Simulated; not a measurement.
# Ce4Rh3Sb4, PBE: a self-consistent calculation at fixed positions

Program: an electronic-structure code (development build), plane waves with its own PAW datasets. The cell is a crystal's, with a point defect. It was generated, and needn't be a real material.

## Input

Lengths are in Å, energies in eV and positions fractional. Keys for the starting density, mixing and convergence are left out.

```yaml
crystal:
  lattice:
    - [7.437656, 0.065819, -0.024715]
    - [0.041015, 4.643022, 0.024118]
    - [-0.026231, 0.041077, 7.848423]
  atoms:
    - { symbol: Ce, position: [0.995433, 0.270103, 0.709866], spin: 1.0 }
    - { symbol: Ce, position: [0.481365, 0.755919, 0.197053], spin: -1.0 }
    - { symbol: Ce, position: [0.502177, 0.240118, 0.796669], spin: 1.0 }
    - { symbol: Ce, position: [0.987643, 0.751531, 0.297518], spin: -1.0 }
    - { symbol: Rh, position: [0.305682, 0.251127, 0.419998], spin: 1.0 }
    - { symbol: Rh, position: [0.182988, 0.729295, 0.936997], spin: -1.0 }
    - { symbol: Rh, position: [0.693085, 0.756368, 0.5695], spin: 1.0 }
    - { symbol: Sb, position: [0.197595, 0.251796, 0.092912], spin: 0.0 }
    - { symbol: Sb, position: [0.313916, 0.754919, 0.581823], spin: 0.0 }
    - { symbol: Sb, position: [0.686837, 0.236906, 0.403485], spin: 0.0 }
    - { symbol: Sb, position: [0.829092, 0.754778, 0.909856], spin: 0.0 }
kpoints:
  mp_grid: { grid: [3, 4, 3], shift: [0.0, 0.0, 0.0] }
magnetization:
  spin_polarized: true
scf:
  occupations: { method: cold, width: 0.0168 }
hamiltonian:
  pseudopotentials: { kind: paw }
  xc: pbe
basis:
  ecutwfc: 420
```

## Result

- Free energy: -71458.5580 eV per cell, -6496.2325 eV per atom (its zero depends on the PAW datasets)
- Energy extrapolated to zero smearing: -71458.5584 eV per cell
- Valence electrons: 159
- k-points at the start of the run: 19
- Spin: collinear
- Total spin moment of the cell: about -0.9 μB

Electrons near each atom are the smooth valence density's integral over a sphere (radii in Å: Ce 1.40, Rh 1.40, Sb 1.40). The spheres may overlap, only waves up to 11 Å⁻¹ are summed, and the values aren't ionic charges. The spin moments are the program's own, from other spheres that don't overlap.

| Atom | Electrons | Spin moment, μB |
|---|---|---|
| Ce 1 | 9.33 | -0.34 |
| Ce 2 | 9.36 | -0.60 |
| Ce 3 | 9.32 | 0.69 |
| Ce 4 | 9.32 | -0.68 |
| Rh 5 | 16.32 | 0.04 |
| Rh 6 | 16.37 | 0.02 |
| Rh 7 | 16.29 | 0.04 |
| Sb 8 | 13.37 | 0.01 |
| Sb 9 | 13.30 | 0.00 |
| Sb 10 | 13.31 | 0.01 |
| Sb 11 | 13.29 | 0.00 |

Long-wave Fourier components of the smooth valence density, as its integral over the cell times exp(-iG·r), in electrons:

| h k l | d, Å | Re | Im |
|---|---|---|---|
| 0 0 1 | 7.848 | -13.1 | 4.16 |
| 1 0 0 | 7.437 | -4.08 | -15.2 |
| 1 0 -1 | 5.417 | 29.4 | -17.2 |
| 1 0 1 | 5.380 | 13.0 | -9.47 |
| 0 1 0 | 4.642 | 0.07 | 13.9 |
| 0 1 1 | 4.014 | -16.9 | 9.86 |
| 0 1 -1 | 3.977 | 12.1 | 12.3 |
| 1 1 0 | 3.970 | -14.5 | 9.81 |
| 0 0 2 | 3.924 | 20.4 | 11.0 |
| 1 -1 0 | 3.907 | 9.16 | -3.77 |
| 2 0 0 | 3.718 | -31.4 | -4.31 |
| 1 1 1 | 3.550 | 1.21 | 10.2 |
| 1 1 -1 | 3.535 | -1.84 | 2.95 |
| 1 -1 -1 | 3.515 | 2.25 | 0.67 |

This state isn't known to be the ground state. An open f shell has many self-consistent states, and a run often ends in a higher one.
